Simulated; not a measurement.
# SiOBSeNH6, r2SCAN0: a self-consistent calculation at fixed positions

Program: an electronic-structure code (development build), plane waves with its own PAW datasets. The system is an isolated atom, molecule or cluster in a periodic box.

## Input

Lengths are in Å, energies in eV and positions fractional. Keys for the starting density, mixing and convergence are left out.

```yaml
crystal:
  lattice:
    - [13.679399, 0.0, 0.0]
    - [0.0, 13.948641, 0.0]
    - [0.0, 0.0, 12.63563]
  atoms:
    - { symbol: Si, position: [0.438234892, 0.588473423, 0.563415011] }
    - { symbol: O, position: [0.451469016, 0.559013606, 0.426276334] }
    - { symbol: B, position: [0.561546302, 0.570506038, 0.40667253] }
    - { symbol: Se, position: [0.657468252, 0.455280403, 0.440889946] }
    - { symbol: "N", position: [0.556806804, 0.356105367, 0.428410583] }
    - { symbol: H, position: [0.50537511, 0.664079949, 0.592945025] }
    - { symbol: H, position: [0.454284474, 0.507130388, 0.62917335] }
    - { symbol: H, position: [0.342531748, 0.627338731, 0.577968828] }
    - { symbol: H, position: [0.591507616, 0.638436759, 0.37082665] }
    - { symbol: H, position: [0.545280182, 0.335920051, 0.504325835] }
    - { symbol: H, position: [0.498641926, 0.389339712, 0.401243941] }
kpoints:
  mp_grid: { grid: [1, 1, 1], shift: [0, 0, 0] }
magnetization:
  spin_polarized: false
scf:
  occupations: { method: fermi_dirac }
hamiltonian:
  pseudopotentials: { kind: paw }
  xc: r2scan0
basis:
  ecutwfc: 500
```

## Result

- Free energy: -7320.9205 eV per cell, -665.5382 eV per atom (its zero depends on the PAW datasets)
- Valence electrons: 40
- k-points at the start of the run: 1
- Spin: not polarised

Electrons near each atom are the smooth valence density's integral over a sphere (radii in Å: Si 1.40, O 0.95, B 1.15, Se 1.40, N 1.02, H 0.66). The spheres may overlap, only waves up to 11 Å⁻¹ are summed, and the values aren't ionic charges.

| Atom | Electrons |
|---|---|
| Si 1 | 4.39 |
| O 2 | 5.79 |
| B 3 | 3.18 |
| Se 4 | 15.10 |
| N 5 | 5.28 |
| H 6 | 0.76 |
| H 7 | 0.77 |
| H 8 | 0.77 |
| H 9 | 0.85 |
| H 10 | 0.98 |
| H 11 | 1.03 |

Long-wave Fourier components of the smooth valence density, as its integral over the cell times exp(-iG·r), in electrons:

| h k l | d, Å | Re | Im |
|---|---|---|---|
| 0 1 0 | 13.949 | -33.4 | -2.02 |
| 1 0 0 | 13.679 | -30.1 | 12.5 |
| 0 0 1 | 12.636 | -34.7 | -10.2 |
| 1 1 0 | 9.767 | 30.8 | -10.6 |
| 1 -1 0 | 9.767 | 18.3 | -11.8 |
| 0 1 1 | 9.365 | 26.1 | 11.2 |
| 0 1 -1 | 9.365 | 32.1 | -6.61 |
| 1 0 1 | 9.282 | 32.5 | -3.83 |
| 1 0 -1 | 9.282 | 19.4 | -18.6 |
| 1 1 1 | 7.727 | -30.4 | 1.80 |
| 1 1 -1 | 7.727 | -23.4 | 16.6 |
| 1 -1 1 | 7.727 | -23.3 | 5.97 |
| 1 -1 -1 | 7.727 | -7.86 | 16.1 |
| 0 2 0 | 6.974 | 18.6 | 2.71 |

This state isn't known to be the ground state.
